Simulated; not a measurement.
# Te6Ga6, PBE: a self-consistent calculation at fixed positions

Program: an electronic-structure code (development build), plane waves with its own PAW datasets. The cell is strained, with displaced atoms. It was generated, and needn't be a real material.

## Input

Lengths are in Å, energies in eV and positions fractional. Keys for the starting density, mixing and convergence are left out.

```yaml
crystal:
  lattice:
    - [-0.01572, 4.158771, 0.098963]
    - [8.716969, -2.112938, -0.006483]
    - [-2.660122, -0.23577, -10.194744]
  atoms:
    - { symbol: Te, position: [0.431057, 0.900756, 0.197134] }
    - { symbol: Te, position: [0.547489, 0.116039, 0.813812] }
    - { symbol: Te, position: [0.15246, 0.297401, 0.55001] }
    - { symbol: Te, position: [0.865278, 0.697736, 0.44905] }
    - { symbol: Ga, position: [0.779975, 0.54433, 0.199568] }
    - { symbol: Ga, position: [0.228632, 0.449608, 0.781748] }
    - { symbol: Ga, position: [0.468391, 0.896244, 0.429165] }
    - { symbol: Ga, position: [0.558243, 0.128378, 0.596097] }
    - { symbol: Te, position: [0.096081, 0.329233, 0.187683] }
    - { symbol: Te, position: [0.846695, 0.66586, 0.808439] }
    - { symbol: Ga, position: [0.837326, 0.702714, 0.105253] }
    - { symbol: Ga, position: [0.11748, 0.258179, 0.900911] }
kpoints:
  mp_grid: { grid: [5, 2, 2], shift: [0.5, 0.0, 0.5] }
magnetization:
  spin_polarized: false
scf:
  occupations: { method: fermi_dirac }
  lower_state_search: "off"
hamiltonian:
  pseudopotentials: { kind: paw }
  xc: pbe
basis:
  ecutwfc: 420
```

## Result

- Free energy: -64577.6038 eV per cell, -5381.4670 eV per atom (its zero depends on the PAW datasets)
- Energy extrapolated to zero smearing: -64577.6032 eV per cell
- Valence electrons: 174
- k-points at the start of the run: 10
- Spin: not polarised

Electrons near each atom are the smooth valence density's integral over a sphere (radii in Å: Te 1.40, Ga 1.40). The spheres may overlap, only waves up to 11 Å⁻¹ are summed, and the values aren't ionic charges.

| Atom | Electrons |
|---|---|
| Te 1 | 14.22 |
| Te 2 | 14.41 |
| Te 3 | 14.23 |
| Te 4 | 14.15 |
| Ga 5 | 12.58 |
| Ga 6 | 12.17 |
| Ga 7 | 12.18 |
| Ga 8 | 12.39 |
| Te 9 | 14.06 |
| Te 10 | 14.03 |
| Ga 11 | 12.46 |
| Ga 12 | 12.23 |

Long-wave Fourier components of the smooth valence density, as the integral over the cell of the density times exp(-iG·r), in electrons:

| h k l | d, Å | Re | Im |
|---|---|---|---|
| 0 0 1 | 10.173 | -1.91 | 1.38 |
| 0 1 0 | 8.415 | -10.1 | -3.89 |
| 0 1 -1 | 7.503 | -44.5 | -1.78 |
| 0 1 1 | 5.792 | 16.5 | -0.27 |
| 0 0 2 | 5.086 | -19.1 | -3.28 |
| 0 1 -2 | 4.955 | 21.5 | -3.83 |
| 0 2 -1 | 4.299 | -28.4 | -0.76 |
| 0 2 0 | 4.207 | -25.8 | -5.96 |
| 1 -1 0 | 4.053 | -5.50 | -2.28 |
| 1 0 0 | 4.016 | 5.36 | 4.10 |
| 0 1 2 | 3.928 | 6.34 | 5.02 |
| 1 0 -1 | 3.881 | 3.89 | 6.27 |
| 1 -1 1 | 3.785 | 5.76 | 3.01 |
| 0 2 -2 | 3.751 | -33.9 | 1.24 |

This state isn't known to be the ground state.
